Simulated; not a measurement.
# K9Mg7F24, r2SCAN: a self-consistent calculation at fixed positions

Program: an electronic-structure code (development build), plane waves with its own PAW datasets. The cell is a crystal's, with a point defect. It was generated, and needn't be a real material.

## Input

Lengths are in Å, energies in eV and positions fractional. Keys for the starting density, mixing and convergence are left out.

```yaml
crystal:
  lattice:
    - [7.95885584, 0.0, 0.0]
    - [0.0, 7.95885584, 0.0]
    - [0.0, 0.0, 7.95885584]
  atoms:
    - { symbol: K, position: [0.0, 0.0, 0.0] }
    - { symbol: Mg, position: [0.0, 0.0, 0.5] }
    - { symbol: Mg, position: [0.0, 0.5, 0.0] }
    - { symbol: Mg, position: [0.0, 0.5, 0.5] }
    - { symbol: Mg, position: [0.5, 0.0, 0.0] }
    - { symbol: Mg, position: [0.5, 0.0, 0.5] }
    - { symbol: Mg, position: [0.5, 0.5, 0.0] }
    - { symbol: Mg, position: [0.5, 0.5, 0.5] }
    - { symbol: F, position: [0.261507575, 0.0, 0.0], spin: 0.1667 }
    - { symbol: F, position: [0.25, 0.0, 0.5] }
    - { symbol: F, position: [0.25, 0.5, 0.0] }
    - { symbol: F, position: [0.25, 0.5, 0.5] }
    - { symbol: F, position: [0.738492425, 0.0, 0.0], spin: 0.1667 }
    - { symbol: F, position: [0.75, 0.0, 0.5] }
    - { symbol: F, position: [0.75, 0.5, 0.0] }
    - { symbol: F, position: [0.75, 0.5, 0.5] }
    - { symbol: F, position: [0.0, 0.261507575, 0.0], spin: 0.1667 }
    - { symbol: F, position: [0.0, 0.25, 0.5] }
    - { symbol: F, position: [0.0, 0.738492425, 0.0], spin: 0.1667 }
    - { symbol: F, position: [0.0, 0.75, 0.5] }
    - { symbol: F, position: [0.5, 0.25, 0.0] }
    - { symbol: F, position: [0.5, 0.25, 0.5] }
    - { symbol: F, position: [0.5, 0.75, 0.0] }
    - { symbol: F, position: [0.5, 0.75, 0.5] }
    - { symbol: F, position: [0.0, 0.0, 0.261507575], spin: 0.1667 }
    - { symbol: F, position: [0.0, 0.0, 0.738492425], spin: 0.1667 }
    - { symbol: F, position: [0.0, 0.5, 0.25] }
    - { symbol: F, position: [0.0, 0.5, 0.75] }
    - { symbol: F, position: [0.5, 0.0, 0.25] }
    - { symbol: F, position: [0.5, 0.0, 0.75] }
    - { symbol: F, position: [0.5, 0.5, 0.25] }
    - { symbol: F, position: [0.5, 0.5, 0.75] }
    - { symbol: K, position: [0.25, 0.25, 0.25] }
    - { symbol: K, position: [0.25, 0.25, 0.75] }
    - { symbol: K, position: [0.25, 0.75, 0.25] }
    - { symbol: K, position: [0.25, 0.75, 0.75] }
    - { symbol: K, position: [0.75, 0.25, 0.25] }
    - { symbol: K, position: [0.75, 0.25, 0.75] }
    - { symbol: K, position: [0.75, 0.75, 0.25] }
    - { symbol: K, position: [0.75, 0.75, 0.75] }
kpoints:
  mp_grid: { grid: [3, 3, 3], shift: [0.0, 0.0, 0.0] }
magnetization:
  spin_polarized: true
scf:
  occupations: { method: fermi_dirac }
hamiltonian:
  pseudopotentials: { kind: paw }
  xc: r2scan
basis:
  ecutwfc: 500
```

## Result

- Free energy: -46864.7426 eV per cell, -1171.6186 eV per atom (its zero depends on the PAW datasets)
- Energy extrapolated to zero smearing: -46864.6269 eV per cell
- Valence electrons: 319
- k-points at the start of the run: 4
- Spin: collinear

Electrons near each atom are the smooth valence density's integral over a sphere (radii in Å: K 1.40, Mg 1.40, F 0.96). The spheres may overlap, only waves up to 11 Å⁻¹ are summed, and the values aren't ionic charges. The spin moments are the program's own, from other spheres that don't overlap.

| Atom | Electrons | Spin moment, μB |
|---|---|---|
| K 1 | 8.69 | 0.10 |
| Mg 2 | 10.17 | 0.00 |
| Mg 3 | 10.17 | 0.00 |
| Mg 4 | 9.89 | 0.00 |
| Mg 5 | 10.17 | 0.00 |
| Mg 6 | 9.89 | 0.00 |
| Mg 7 | 9.89 | 0.00 |
| Mg 8 | 9.88 | 0.00 |
| F 9 | 6.77 | 0.10 |
| F 10 | 6.78 | 0.01 |
| F 11 | 6.78 | 0.01 |
| F 12 | 6.79 | 0.00 |
| F 13 | 6.77 | 0.10 |
| F 14 | 6.78 | 0.01 |
| F 15 | 6.78 | 0.01 |
| F 16 | 6.79 | 0.00 |
| F 17 | 6.77 | 0.10 |
| F 18 | 6.78 | 0.01 |
| F 19 | 6.77 | 0.10 |
| F 20 | 6.78 | 0.01 |
| F 21 | 6.78 | 0.01 |
| F 22 | 6.79 | 0.00 |
| F 23 | 6.78 | 0.01 |
| F 24 | 6.79 | 0.00 |
| F 25 | 6.77 | 0.10 |
| F 26 | 6.77 | 0.10 |
| F 27 | 6.78 | 0.01 |
| F 28 | 6.78 | 0.01 |
| F 29 | 6.78 | 0.01 |
| F 30 | 6.78 | 0.01 |
| F 31 | 6.79 | 0.00 |
| F 32 | 6.79 | 0.00 |
| K 33 | 7.86 | 0.00 |
| K 34 | 7.86 | 0.00 |
| K 35 | 7.86 | 0.00 |
| K 36 | 7.86 | 0.00 |
| K 37 | 7.86 | 0.00 |
| K 38 | 7.86 | 0.00 |
| K 39 | 7.86 | 0.00 |
| K 40 | 7.86 | 0.00 |

Long-wave Fourier components of the smooth valence density, as its integral over the cell times exp(-iG·r), in electrons:

| h k l | d, Å | Re | Im |
|---|---|---|---|
| 0 0 1 | 7.959 | -2.10 | 0.00 |
| 0 1 0 | 7.959 | -2.10 | 0.00 |
| 1 0 0 | 7.959 | -2.10 | 0.00 |
| 0 1 1 | 5.628 | -3.19 | 0.00 |
| 0 1 -1 | 5.628 | -3.19 | 0.00 |
| 1 0 1 | 5.628 | -3.19 | 0.00 |
| 1 0 -1 | 5.628 | -3.19 | 0.00 |
| 1 1 0 | 5.628 | -3.19 | 0.00 |
| 1 -1 0 | 5.628 | -3.19 | 0.00 |
| 1 1 1 | 4.595 | -4.22 | 0.00 |
| 1 1 -1 | 4.595 | -4.22 | 0.00 |
| 1 -1 1 | 4.595 | -4.22 | 0.00 |
| 1 -1 -1 | 4.595 | -4.22 | 0.00 |
| 0 0 2 | 3.979 | 61.2 | 0.00 |

This state isn't known to be the ground state.
